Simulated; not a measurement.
# O6CdV2, PBE +U: a self-consistent calculation at fixed positions

Program: an electronic-structure code (development build), plane waves with its own PAW datasets. The cell is a crystal's, with a point defect. It was generated, and needn't be a real material.

## Input

Lengths are in Å, energies in eV and positions fractional. Keys for the starting density, mixing and convergence are left out.

```yaml
crystal:
  lattice:
    - [-0.010735, 3.618231, 0.003916]
    - [4.733944, -1.823194, 0.003088]
    - [2.635195, -0.014969, -6.532427]
  atoms:
    - { symbol: O, position: [0.296907, 0.602674, 0.562371] }
    - { symbol: O, position: [0.694055, 0.378142, 0.44057] }
    - { symbol: Cd, position: [0.011165, 0.996594, 0.005917] }
    - { symbol: V, position: [0.179417, 0.367141, 0.3674] }
    - { symbol: V, position: [0.811208, 0.623071, 0.641023] }
    - { symbol: O, position: [0.332886, 0.663823, 0.119171] }
    - { symbol: O, position: [0.671848, 0.337697, 0.871961] }
    - { symbol: O, position: [0.021179, 0.056065, 0.300269] }
    - { symbol: O, position: [0.97125, 0.93736, 0.701496] }
kpoints:
  mp_grid: { grid: [5, 4, 3], shift: [0.0, 0.0, 0.5] }
magnetization:
  spin_polarized: true
scf:
  occupations: { method: fermi_dirac }
hamiltonian:
  pseudopotentials: { kind: paw }
  xc: pbe
  hubbard:
    projectors: all-electron-ortho-atomic
    sites: [{ species: V, l: d, u_eff: 6.6 }]
basis:
  ecutwfc: 420
```

## Result

- Free energy: -17473.4677 eV per cell, -1941.4964 eV per atom (its zero depends on the PAW datasets)
- Energy extrapolated to zero smearing: -17473.4677 eV per cell
- Valence electrons: 82
- k-points at the start of the run: 31
- Spin: collinear, with every site's spin moment under 0.01 μB

Electrons near each atom are the smooth valence density's integral over a sphere (radii in Å: O 0.95, Cd 1.40, V 1.40). The spheres may overlap, only waves up to 11 Å⁻¹ are summed, and the values aren't ionic charges.

| Atom | Electrons |
|---|---|
| O 1 | 5.77 |
| O 2 | 5.76 |
| Cd 3 | 18.61 |
| V 4 | 13.69 |
| V 5 | 13.97 |
| O 6 | 5.63 |
| O 7 | 5.70 |
| O 8 | 5.70 |
| O 9 | 5.70 |

Long-wave Fourier components of the smooth valence density, as its integral over the cell times exp(-iG·r), in electrons:

| h k l | d, Å | Re | Im |
|---|---|---|---|
| 0 0 1 | 6.535 | -2.73 | 0.06 |
| 0 1 1 | 4.502 | 15.0 | -0.05 |
| 0 1 0 | 4.387 | -1.31 | -0.30 |
| 1 -1 0 | 3.350 | 21.8 | -1.13 |
| 1 0 0 | 3.339 | 22.9 | -0.59 |
| 0 1 2 | 3.269 | 29.9 | -0.72 |
| 0 0 2 | 3.268 | 10.8 | -0.97 |
| 1 -1 -1 | 3.174 | -9.10 | -1.01 |
| 1 0 1 | 3.158 | -9.17 | -1.61 |
| 0 1 -1 | 3.140 | 30.7 | 2.69 |
| 1 -1 1 | 2.821 | 21.3 | -1.80 |
| 1 0 -1 | 2.818 | 20.1 | -0.22 |
| 1 -1 -2 | 2.529 | 4.65 | 0.92 |
| 1 0 2 | 2.518 | 4.18 | -2.42 |

This state isn't known to be the ground state.
